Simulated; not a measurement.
# Hf2Si2Se2, a composed functional: a self-consistent calculation at fixed positions

Program: an electronic-structure code (development build), plane waves with its own PAW datasets. The cell matches entry 1538433 of the Crystallography Open Database, at 1.038 times its volume per atom.

## Input

Lengths are in Å, energies in eV and positions fractional. Keys for the starting density, mixing and convergence are left out.

```yaml
crystal:
  lattice:
    - [3.675394, 0.0, 0.0]
    - [0.0, 3.675394, 0.0]
    - [0.0, 0.0, 8.424043]
  atoms:
    - { symbol: Hf, position: [0.0, 0.5, 0.259] }
    - { symbol: Hf, position: [0.5, 0.0, 0.741] }
    - { symbol: Si, position: [0.0, 0.0, 0.0] }
    - { symbol: Si, position: [0.5, 0.5, 0.0] }
    - { symbol: Se, position: [0.0, 0.5, 0.615] }
    - { symbol: Se, position: [0.5, 0.0, 0.385] }
kpoints:
  mp_grid: { grid: [3, 3, 1], shift: [0, 0, 0] }
magnetization:
  spin_polarized: false
scf:
  occupations: { method: fermi_dirac }
hamiltonian:
  pseudopotentials: { kind: paw }
  xc:
    exchange: pbe
    correlation: pbe
    exx: { coeff: 0.329, omega: 0.212 }
basis:
  ecutwfc: 420
```

## Result

The hybrid ran on the mesh above. Its free energy and density were then corrected to a 5×5×2 mesh, by adding the change that a PBE run showed between the two meshes.

- Free energy: -43664.9514 eV per cell, -7277.4919 eV per atom (its zero depends on the PAW datasets)
- Valence electrons: 92
- k-points at the start of the run: 3
- Spin: not polarised

Electrons near each atom are the smooth valence density's integral over a sphere (radii in Å: Hf 1.40, Si 1.40, Se 1.40). The spheres may overlap, only waves up to 11 Å⁻¹ are summed, and the values aren't ionic charges.

| Atom | Electrons |
|---|---|
| Hf 1 | 23.82 |
| Hf 2 | 23.82 |
| Si 3 | 3.47 |
| Si 4 | 3.47 |
| Se 5 | 15.21 |
| Se 6 | 15.21 |

Long-wave Fourier components of the smooth valence density, as its integral over the cell times exp(-iG·r), in electrons:

| h k l | d, Å | Re | Im |
|---|---|---|---|
| 0 0 1 | 8.424 | -18.5 | 0.00 |
| 0 0 2 | 4.212 | -33.6 | 0.00 |
| 0 1 1 | 3.369 | 0.00 | 21.6 |
| 0 1 -1 | 3.369 | 0.00 | -21.6 |
| 1 0 1 | 3.369 | 0.00 | -21.6 |
| 1 0 -1 | 3.369 | 0.00 | 21.6 |
| 0 0 3 | 2.808 | 18.7 | 0.00 |
| 0 1 2 | 2.769 | 0.00 | 16.9 |
| 0 1 -2 | 2.769 | 0.00 | -16.9 |
| 1 0 2 | 2.769 | 0.00 | -16.9 |
| 1 0 -2 | 2.769 | 0.00 | 16.9 |
| 1 1 0 | 2.599 | -49.5 | 0.00 |
| 1 -1 0 | 2.599 | -49.5 | 0.00 |
| 1 1 1 | 2.483 | 17.0 | 0.00 |

This state isn't known to be the ground state.
